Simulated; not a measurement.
# Lu2Zn2, r2SCAN: a self-consistent calculation at fixed positions

Program: an electronic-structure code (development build), plane waves with its own PAW datasets. The cell is strained, with displaced atoms. It was generated, and needn't be a real material.

## Input

Lengths are in Å, energies in eV and positions fractional. Keys for the starting density, mixing and convergence are left out.

```yaml
crystal:
  lattice:
    - [3.644813, 0.108098, -3.576925]
    - [0.030579, 3.584823, -0.077519]
    - [3.669939, -0.046941, 3.602051]
  atoms:
    - { symbol: Lu, position: [0.017179, 0.978351, 0.949896] }
    - { symbol: Lu, position: [0.509182, 0.018257, 0.511458] }
    - { symbol: Zn, position: [0.99495, 0.508283, 0.518106] }
    - { symbol: Zn, position: [0.499232, 0.476137, 0.013118] }
kpoints:
  mp_grid: { grid: [4, 5, 4], shift: [0.0, 0.5, 0.5] }
magnetization:
  spin_polarized: false
scf:
  occupations: { method: methfessel_paxton, width: 0.1509 }
  lower_state_search: "off"
hamiltonian:
  pseudopotentials: { kind: paw }
  xc: r2scan
basis:
  ecutwfc: 500
```

## Result

- Free energy: -36139.7425 eV per cell, -9034.9356 eV per atom (its zero depends on the PAW datasets)
- Energy extrapolated to zero smearing: -36139.7427 eV per cell
- Valence electrons: 74
- k-points at the start of the run: 40
- Spin: not polarised

Electrons near each atom are the smooth valence density's integral over a sphere (radii in Å: Lu 1.40, Zn 1.40). The spheres may overlap, only waves up to 11 Å⁻¹ are summed, and the values aren't ionic charges.

| Atom | Electrons |
|---|---|
| Lu 1 | 22.75 |
| Lu 2 | 22.76 |
| Zn 3 | 11.25 |
| Zn 4 | 11.20 |

Long-wave Fourier components of the smooth valence density, as its integral over the cell times exp(-iG·r), in electrons:

| h k l | d, Å | Re | Im |
|---|---|---|---|
| 0 0 1 | 5.141 | -0.97 | 8.54 |
| 1 0 0 | 5.102 | -0.08 | -0.79 |
| 1 0 1 | 3.657 | 18.6 | 2.96 |
| 1 0 -1 | 3.587 | 17.4 | -9.64 |
| 0 1 0 | 3.582 | 18.8 | -0.51 |
| 1 1 0 | 2.992 | 0.15 | 4.90 |
| 0 1 -1 | 2.965 | -0.05 | -3.73 |
| 0 1 1 | 2.913 | -1.49 | 8.50 |
| 1 -1 0 | 2.874 | -0.52 | -6.86 |
| 1 1 -1 | 2.591 | 45.6 | -3.42 |
| 1 1 1 | 2.581 | 45.0 | 0.97 |
| 0 0 2 | 2.570 | 42.9 | 3.89 |
| 2 0 0 | 2.551 | 45.6 | -4.51 |
| 1 -1 1 | 2.537 | 45.7 | -1.08 |

This state isn't known to be the ground state.
